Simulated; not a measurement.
# Se4Cu2Al2, PBE: a self-consistent calculation at fixed positions

Program: an electronic-structure code (development build), plane waves with its own PAW datasets. The cell is a crystal's, with a point defect. It was generated, and needn't be a real material. It carries a charge of -1 e.

## Input

Lengths are in Å, energies in eV and positions fractional. Keys for the starting density, mixing and convergence are left out.

```yaml
crystal:
  lattice:
    - [-0.001409, 5.450209, 0.002082]
    - [5.448132, -0.001409, -0.004628]
    - [2.727933, 2.722343, -5.375714]
  atoms:
    - { symbol: Se, position: [0.377138, 0.376206, 0.752843] }
    - { symbol: Se, position: [0.629092, 0.136193, 0.238016] }
    - { symbol: Se, position: [0.87639, 0.877271, 0.74006] }
    - { symbol: Se, position: [0.122384, 0.632522, 0.245815] }
    - { symbol: Cu, position: [0.997006, 0.994316, 0.98967] }
    - { symbol: Al, position: [0.745938, 0.267329, 0.499884] }
    - { symbol: Al, position: [0.509764, 0.48123, 0.0003] }
    - { symbol: Cu, position: [0.261643, 0.758202, 0.49243] }
kpoints:
  mp_grid: { grid: [4, 4, 4], shift: [0.0, 0.5, 0.0] }
magnetization:
  spin_polarized: false
scf:
  occupations: { method: fermi_dirac, width: 0.0711 }
  lower_state_search: "off"
hamiltonian:
  pseudopotentials: { kind: paw }
  xc: pbe
total_charge: -1
basis:
  ecutwfc: 420
```

## Result

- Free energy: -36194.6477 eV per cell, -4524.3310 eV per atom (its zero depends on the PAW datasets)
- Energy extrapolated to zero smearing: -36194.6187 eV per cell
- Valence electrons: 109
- k-points at the start of the run: 32
- Spin: not polarised

Electrons near each atom are the smooth valence density's integral over a sphere (radii in Å: Se 1.40, Cu 1.40, Al 1.40). The spheres may overlap, only waves up to 11 Å⁻¹ are summed, and the values aren't ionic charges.

| Atom | Electrons |
|---|---|
| Se 1 | 15.43 |
| Se 2 | 15.45 |
| Se 3 | 15.38 |
| Se 4 | 15.37 |
| Cu 5 | 18.88 |
| Al 6 | 2.54 |
| Al 7 | 2.64 |
| Cu 8 | 18.85 |

Long-wave Fourier components of the smooth valence density, as the integral over the cell of the density times exp(-iG·r), in electrons:

| h k l | d, Å | Re | Im |
|---|---|---|---|
| 0 0 1 | 5.374 | 0.78 | 0.31 |
| 0 1 1 | 4.863 | 15.0 | -14.9 |
| 1 0 0 | 4.862 | 14.5 | -14.5 |
| 1 0 1 | 4.859 | 15.0 | 16.2 |
| 0 1 0 | 4.856 | 16.0 | 15.6 |
| 1 -1 0 | 3.854 | 0.03 | -1.63 |
| 1 1 1 | 3.852 | -0.04 | 2.99 |
| 1 -1 -1 | 3.135 | 30.4 | -47.1 |
| 1 1 2 | 3.132 | 32.0 | -42.4 |
| 1 1 0 | 3.130 | 32.7 | 43.7 |
| 1 -1 1 | 3.129 | 28.0 | 45.7 |
| 0 1 2 | 2.996 | 13.9 | 14.7 |
| 1 0 -1 | 2.995 | 14.6 | 13.6 |
| 1 0 2 | 2.993 | 16.0 | -12.7 |

This state isn't known to be the ground state.
